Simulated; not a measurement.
# K3PbF6, a composed functional: a self-consistent calculation at fixed positions

Program: an electronic-structure code (development build), plane waves with its own PAW datasets. The cell is a known structure type with other elements put in, at an estimated volume, with no exact symmetry. It was generated, and needn't be a real material.

## Input

Lengths are in Å, energies in eV and positions fractional. Keys for the starting density, mixing and convergence are left out.

```yaml
crystal:
  lattice:
    - [0.09894189, 4.6403758, 4.57201993]
    - [4.45979688, 0.11296513, 4.55799669]
    - [4.64382513, 4.8103798, -0.07106311]
  atoms:
    - { symbol: K, position: [0.743704, 0.754281, 0.75809] }
    - { symbol: K, position: [0.24893, 0.25447, 0.242989] }
    - { symbol: K, position: [0.002713, 0.991128, 0.003941] }
    - { symbol: Pb, position: [0.508318, 0.49314, 0.502201] }
    - { symbol: F, position: [0.31317, 0.690771, 0.691081] }
    - { symbol: F, position: [0.679858, 0.306444, 0.695187] }
    - { symbol: F, position: [0.689555, 0.304647, 0.306172] }
    - { symbol: F, position: [0.308195, 0.688087, 0.308156] }
    - { symbol: F, position: [0.693112, 0.691783, 0.309217] }
    - { symbol: F, position: [0.310781, 0.305466, 0.685854] }
kpoints:
  mp_grid: { grid: [4, 4, 4], shift: [0.5, 0.0, 0.0] }
magnetization:
  spin_polarized: false
scf:
  occupations: { method: fermi_dirac }
  lower_state_search: "off"
hamiltonian:
  pseudopotentials: { kind: paw }
  xc: { exchange: r2scan, correlation: pbe }
basis:
  ecutwfc: 500
```

## Result

- Free energy: -21400.8397 eV per cell, -2140.0840 eV per atom (its zero depends on the PAW datasets)
- Energy extrapolated to zero smearing: -21400.8213 eV per cell
- Valence electrons: 83
- k-points at the start of the run: 32
- Spin: not polarised

Electrons near each atom are the smooth valence density's integral over a sphere (radii in Å: K 1.40, Pb 1.40, F 0.96). The spheres may overlap, only waves up to 11 Å⁻¹ are summed, and the values aren't ionic charges.

| Atom | Electrons |
|---|---|
| K 1 | 7.80 |
| K 2 | 7.80 |
| K 3 | 7.83 |
| Pb 4 | 15.65 |
| F 5 | 6.98 |
| F 6 | 7.01 |
| F 7 | 6.98 |
| F 8 | 6.89 |
| F 9 | 6.95 |
| F 10 | 6.95 |

Long-wave Fourier components of the smooth valence density, as its integral over the cell times exp(-iG·r), in electrons:

| h k l | d, Å | Re | Im |
|---|---|---|---|
| 0 0 1 | 5.462 | -17.4 | -0.12 |
| 1 1 1 | 5.351 | -17.8 | -0.02 |
| 1 0 0 | 5.200 | -18.8 | 0.30 |
| 0 1 0 | 5.176 | -17.6 | -0.24 |
| 1 0 1 | 4.662 | 19.9 | -1.40 |
| 1 1 0 | 4.600 | 19.6 | 1.04 |
| 0 1 1 | 4.495 | 19.5 | 1.07 |
| 1 1 2 | 3.340 | 18.7 | -0.65 |
| 0 1 -1 | 3.293 | 18.7 | 0.51 |
| 2 1 1 | 3.256 | 18.8 | -1.04 |
| 1 0 -1 | 3.244 | 18.7 | 0.96 |
| 1 2 1 | 3.186 | 17.5 | 0.42 |
| 1 -1 0 | 3.141 | 18.3 | -0.80 |
| 1 0 2 | 2.862 | -1.16 | 0.29 |

This state isn't known to be the ground state.
